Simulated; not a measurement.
# Er4O8Na4, r2SCAN: a self-consistent calculation at fixed positions

Program: an electronic-structure code (development build), plane waves with its own PAW datasets. The cell matches entry 1533712 of the Crystallography Open Database, at 1.040 times its volume per atom.

## Input

Lengths are in Å, energies in eV and positions fractional. Keys for the starting density, mixing and convergence are left out.

```yaml
crystal:
  lattice:
    - [5.02780896, 6.65536345, 0.0]
    - [5.02780896, -6.65536345, 0.0]
    - [5.10025504, 0.0, -3.34857963]
  atoms:
    - { symbol: Er, position: [0.317, 0.683, 0.75] }
    - { symbol: Er, position: [0.683, 0.317, 0.25] }
    - { symbol: O, position: [0.291, 0.177, 0.744] }
    - { symbol: O, position: [0.823, 0.709, 0.756] }
    - { symbol: O, position: [0.709, 0.823, 0.256] }
    - { symbol: O, position: [0.177, 0.291, 0.244] }
    - { symbol: Na, position: [0.572, 0.428, 0.75] }
    - { symbol: Na, position: [0.428, 0.572, 0.25] }
    - { symbol: O, position: [0.563, 0.949, 0.692] }
    - { symbol: O, position: [0.051, 0.437, 0.808] }
    - { symbol: O, position: [0.437, 0.051, 0.308] }
    - { symbol: O, position: [0.949, 0.563, 0.192] }
    - { symbol: Er, position: [0.057, 0.943, 0.75] }
    - { symbol: Er, position: [0.943, 0.057, 0.25] }
    - { symbol: Na, position: [0.811, 0.189, 0.75] }
    - { symbol: Na, position: [0.189, 0.811, 0.25] }
kpoints:
  mp_grid: { grid: [4, 4, 5], shift: [0.0, 0.0, 0.0] }
magnetization:
  spin_polarized: false
scf:
  occupations: { method: gaussian, width: 0.0378 }
  lower_state_search: standard
hamiltonian:
  pseudopotentials: { kind: paw }
  xc: r2scan
basis:
  ecutwfc: 500
```

## Result

- Free energy: -58912.4458 eV per cell, -3682.0279 eV per atom (its zero depends on the PAW datasets)
- Energy extrapolated to zero smearing: -58912.4172 eV per cell
- Valence electrons: 172
- k-points at the start of the run: 27
- Spin: not polarised

Electrons near each atom are the smooth valence density's integral over a sphere (radii in Å: Er 1.40, O 0.95, Na 1.40). The spheres may overlap, only waves up to 11 Å⁻¹ are summed, and the values aren't ionic charges.

| Atom | Electrons |
|---|---|
| Er 1 | 20.09 |
| Er 2 | 20.09 |
| O 3 | 5.68 |
| O 4 | 5.68 |
| O 5 | 5.68 |
| O 6 | 5.68 |
| Na 7 | 8.38 |
| Na 8 | 8.38 |
| O 9 | 5.69 |
| O 10 | 5.69 |
| O 11 | 5.69 |
| O 12 | 5.69 |
| Er 13 | 20.04 |
| Er 14 | 20.04 |
| Na 15 | 8.36 |
| Na 16 | 8.36 |

Long-wave Fourier components of the smooth valence density, as the integral over the cell of the density times exp(-iG·r), in electrons:

| h k l | d, Å | Re | Im |
|---|---|---|---|
| 1 -1 0 | 6.655 | 1.83 | 0.00 |
| 1 0 1 | 5.185 | 33.2 | 0.00 |
| 0 1 1 | 5.185 | -33.2 | 0.00 |
| 0 1 0 | 5.098 | 13.6 | 0.00 |
| 1 0 0 | 5.098 | 13.6 | 0.00 |
| 0 2 1 | 4.011 | 1.84 | 0.00 |
| 2 0 1 | 4.011 | -1.84 | 0.00 |
| 2 -1 1 | 3.485 | 9.52 | 0.00 |
| 1 -2 -1 | 3.485 | -9.52 | 0.00 |
| 1 -2 0 | 3.458 | 29.3 | 0.00 |
| 2 -1 0 | 3.458 | 29.3 | 0.00 |
| 2 -2 0 | 3.328 | 3.44 | 0.00 |
| 1 -1 1 | 2.991 | -0.56 | 0.00 |
| 1 -1 -1 | 2.991 | 0.56 | 0.00 |

This state isn't known to be the ground state. Spin polarisation was switched off, and a magnetic state may lie much lower.
